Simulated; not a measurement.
# La2Au2Ga2, PBE: a self-consistent calculation at fixed positions

Program: an electronic-structure code (development build), plane waves with its own PAW datasets. The cell is a known structure type with other elements put in, then strained and with its atoms displaced. It was generated, and needn't be a real material.

## Input

Lengths are in Å, energies in eV and positions fractional. Keys for the starting density, mixing and convergence are left out.

```yaml
crystal:
  lattice:
    - [4.585615, 0.044307, -0.070538]
    - [-2.254437, 3.87636, 0.029315]
    - [-0.129006, -0.012573, 8.327838]
  atoms:
    - { symbol: La, position: [0.020115, 0.005648, 0.004839] }
    - { symbol: La, position: [0.081378, 0.027679, 0.4706] }
    - { symbol: Au, position: [0.347273, 0.641864, 0.259814] }
    - { symbol: Au, position: [0.651564, 0.326717, 0.767963] }
    - { symbol: Ga, position: [0.262549, 0.662801, 0.783645] }
    - { symbol: Ga, position: [0.664924, 0.314392, 0.255957] }
kpoints:
  mp_grid: { grid: [5, 5, 2], shift: [0.0, 0.0, 0.0] }
magnetization:
  spin_polarized: false
scf:
  occupations: { method: fermi_dirac }
  lower_state_search: "off"
hamiltonian:
  pseudopotentials: { kind: paw }
  xc: pbe
basis:
  ecutwfc: 420
```

## Result

- Free energy: -46368.9084 eV per cell, -7728.1514 eV per atom (its zero depends on the PAW datasets)
- Energy extrapolated to zero smearing: -46368.8168 eV per cell
- Valence electrons: 86
- k-points at the start of the run: 26
- Spin: not polarised

Electrons near each atom are the smooth valence density's integral over a sphere (radii in Å: La 1.40, Au 1.40, Ga 1.40). The spheres may overlap, only waves up to 11 Å⁻¹ are summed, and the values aren't ionic charges.

| Atom | Electrons |
|---|---|
| La 1 | 8.17 |
| La 2 | 8.20 |
| Au 3 | 17.99 |
| Au 4 | 17.91 |
| Ga 5 | 12.13 |
| Ga 6 | 12.18 |

Long-wave Fourier components of the smooth valence density, as its integral over the cell times exp(-iG·r), in electrons:

| h k l | d, Å | Re | Im |
|---|---|---|---|
| 0 0 1 | 8.325 | 3.19 | -2.36 |
| 0 0 2 | 4.162 | -37.0 | 12.1 |
| 1 0 0 | 3.985 | -11.6 | -5.15 |
| 1 -1 0 | 3.918 | -13.6 | -3.78 |
| 0 1 0 | 3.898 | -13.5 | -3.46 |
| 1 0 -1 | 3.635 | 4.56 | -1.92 |
| 1 -1 -1 | 3.580 | -12.3 | 6.00 |
| 1 0 1 | 3.556 | -3.72 | 4.56 |
| 0 1 -1 | 3.534 | -5.49 | 0.84 |
| 0 1 1 | 3.527 | 3.55 | 0.85 |
| 1 -1 1 | 3.511 | 8.96 | -4.73 |
| 1 0 -2 | 2.920 | 22.1 | 0.43 |
| 1 -1 -2 | 2.889 | 27.0 | 3.83 |
| 0 1 -2 | 2.849 | 27.6 | 4.67 |

This state isn't known to be the ground state.
